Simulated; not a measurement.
# F6MgPd, a composed functional: a self-consistent calculation at fixed positions

Program: an electronic-structure code (development build), plane waves with its own PAW datasets. The cell is a slab in vacuum. It was generated, and needn't be a real material.

## Input

Lengths are in Å, energies in eV and positions fractional. Keys for the starting density, mixing and convergence are left out.

```yaml
crystal:
  lattice:
    - [5.231978, 0.0, 0.0]
    - [-1.951801, 4.301837, 0.0]
    - [0.0, 0.0, 13.29697]
  atoms:
    - { symbol: F, position: [0.726641, 0.264424, 0.028902] }
    - { symbol: F, position: [0.552039, 0.157994, 0.212982] }
    - { symbol: F, position: [0.649855, 0.749222, 0.093325] }
    - { symbol: F, position: [0.956424, 0.040937, 0.252503] }
    - { symbol: F, position: [0.135033, 0.147901, 0.04769] }
    - { symbol: F, position: [0.105891, 0.531382, 0.1728] }
    - { symbol: Mg, position: [0.197081, 0.820439, 0.267272] }
    - { symbol: Pd, position: [0.856296, 0.137584, 0.14662] }
kpoints:
  mp_grid: { grid: [4, 4, 1], shift: [0.0, 0.5, 0.0] }
magnetization:
  spin_polarized: true
scf:
  occupations: { method: fermi_dirac }
hamiltonian:
  pseudopotentials: { kind: paw }
  xc:
    exchange: { pbe: { weight: 1.0, kappa: 1.21, mu: 0.1269 } }
    correlation: lda
basis:
  ecutwfc: 420
```

## Result

- Free energy: -13726.5426 eV per cell, -1715.8178 eV per atom (its zero depends on the PAW datasets)
- Energy extrapolated to zero smearing: -13726.5215 eV per cell
- Valence electrons: 70
- k-points at the start of the run: 8
- Spin: collinear, with every site's spin moment under 0.01 μB

Electrons near each atom are the smooth valence density's integral over a sphere (radii in Å: F 0.96, Mg 1.40, Pd 1.40). The spheres may overlap, only waves up to 11 Å⁻¹ are summed, and the values aren't ionic charges.

| Atom | Electrons |
|---|---|
| F 1 | 6.64 |
| F 2 | 6.77 |
| F 3 | 6.67 |
| F 4 | 7.03 |
| F 5 | 6.59 |
| F 6 | 6.85 |
| Mg 7 | 9.60 |
| Pd 8 | 19.47 |

Long-wave Fourier components of the smooth valence density, as its integral over the cell times exp(-iG·r), in electrons:

| h k l | d, Å | Re | Im |
|---|---|---|---|
| 0 0 1 | 13.297 | 33.9 | -50.2 |
| 0 0 2 | 6.649 | -14.9 | -34.4 |
| 1 0 0 | 4.764 | 16.2 | 10.3 |
| 1 0 1 | 4.485 | 10.0 | -1.25 |
| 1 0 -1 | 4.485 | 1.66 | 25.2 |
| 0 0 3 | 4.432 | -12.5 | 0.07 |
| 0 1 0 | 4.302 | 18.9 | -14.1 |
| 1 -1 0 | 4.160 | -8.11 | 12.7 |
| 0 1 1 | 4.093 | -0.24 | -28.4 |
| 0 1 -1 | 4.093 | 11.8 | 2.14 |
| 1 -1 1 | 3.971 | 8.12 | 19.2 |
| 1 -1 -1 | 3.971 | -9.50 | 2.61 |
| 1 0 2 | 3.873 | 6.31 | -0.38 |
| 1 0 -2 | 3.873 | -20.2 | 13.9 |

This state isn't known to be the ground state.
